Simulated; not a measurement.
# Pd3Cr3As3, r2SCAN: a self-consistent calculation at fixed positions

Program: an electronic-structure code (development build), plane waves with its own PAW datasets. The cell is a known structure type with other elements put in, at an estimated volume. It was generated, and needn't be a real material.

## Input

Lengths are in Å, energies in eV and positions fractional. Keys for the starting density, mixing and convergence are left out.

```yaml
crystal:
  lattice:
    - [6.459726, 0.0, 0.0]
    - [-3.229863, 5.594291, 0.0]
    - [0.0, 0.0, 3.762102]
  atoms:
    - { symbol: Pd, position: [0.261, 0.0, 0.0] }
    - { symbol: Pd, position: [0.739, 0.739, 0.0] }
    - { symbol: Pd, position: [0.0, 0.261, 0.0] }
    - { symbol: Cr, position: [0.588, 0.0, 0.5] }
    - { symbol: Cr, position: [0.412, 0.412, 0.5] }
    - { symbol: Cr, position: [0.0, 0.588, 0.5] }
    - { symbol: As, position: [0.0, 0.0, 0.5] }
    - { symbol: As, position: [0.3333, 0.6667, 0.0] }
    - { symbol: As, position: [0.6667, 0.3333, 0.0] }
kpoints:
  mp_grid: { grid: [3, 3, 5], shift: [0.0, 0.0, 0.5] }
magnetization:
  spin_polarized: false
scf:
  occupations: { method: fermi_dirac }
  lower_state_search: "off"
hamiltonian:
  pseudopotentials: { kind: paw }
  xc: r2scan
basis:
  ecutwfc: 500
```

## Result

- Free energy: -45697.1925 eV per cell, -5077.4658 eV per atom (its zero depends on the PAW datasets)
- Energy extrapolated to zero smearing: -45696.9966 eV per cell
- Valence electrons: 141
- k-points at the start of the run: 12
- Spin: not polarised

Electrons near each atom are the smooth valence density's integral over a sphere (radii in Å: Pd 1.40, Cr 1.40, As 1.40). The spheres may overlap, only waves up to 11 Å⁻¹ are summed, and the values aren't ionic charges.

| Atom | Electrons |
|---|---|
| Pd 1 | 17.63 |
| Pd 2 | 17.63 |
| Pd 3 | 17.63 |
| Cr 4 | 13.13 |
| Cr 5 | 13.13 |
| Cr 6 | 13.13 |
| As 7 | 14.50 |
| As 8 | 14.50 |
| As 9 | 14.50 |

Long-wave Fourier components of the smooth valence density, as its integral over the cell times exp(-iG·r), in electrons:

| h k l | d, Å | Re | Im |
|---|---|---|---|
| 0 1 0 | 5.594 | 4.94 | 0.00 |
| 1 0 0 | 5.594 | 4.94 | 0.00 |
| 1 -1 0 | 5.594 | 4.93 | 0.00 |
| 0 0 1 | 3.762 | 20.0 | 0.00 |
| 1 1 0 | 3.230 | 5.28 | -7.24 |
| 2 -1 0 | 3.230 | 5.28 | 7.24 |
| 1 -2 0 | 3.230 | 5.28 | -7.24 |
| 0 1 1 | 3.122 | -3.53 | 0.00 |
| 0 1 -1 | 3.122 | -3.53 | 0.00 |
| 1 0 1 | 3.122 | -3.53 | 0.00 |
| 1 0 -1 | 3.122 | -3.53 | 0.00 |
| 1 -1 1 | 3.122 | -3.54 | 0.00 |
| 1 -1 -1 | 3.122 | -3.54 | 0.00 |
| 0 2 0 | 2.797 | 6.05 | 0.00 |

This state isn't known to be the ground state.
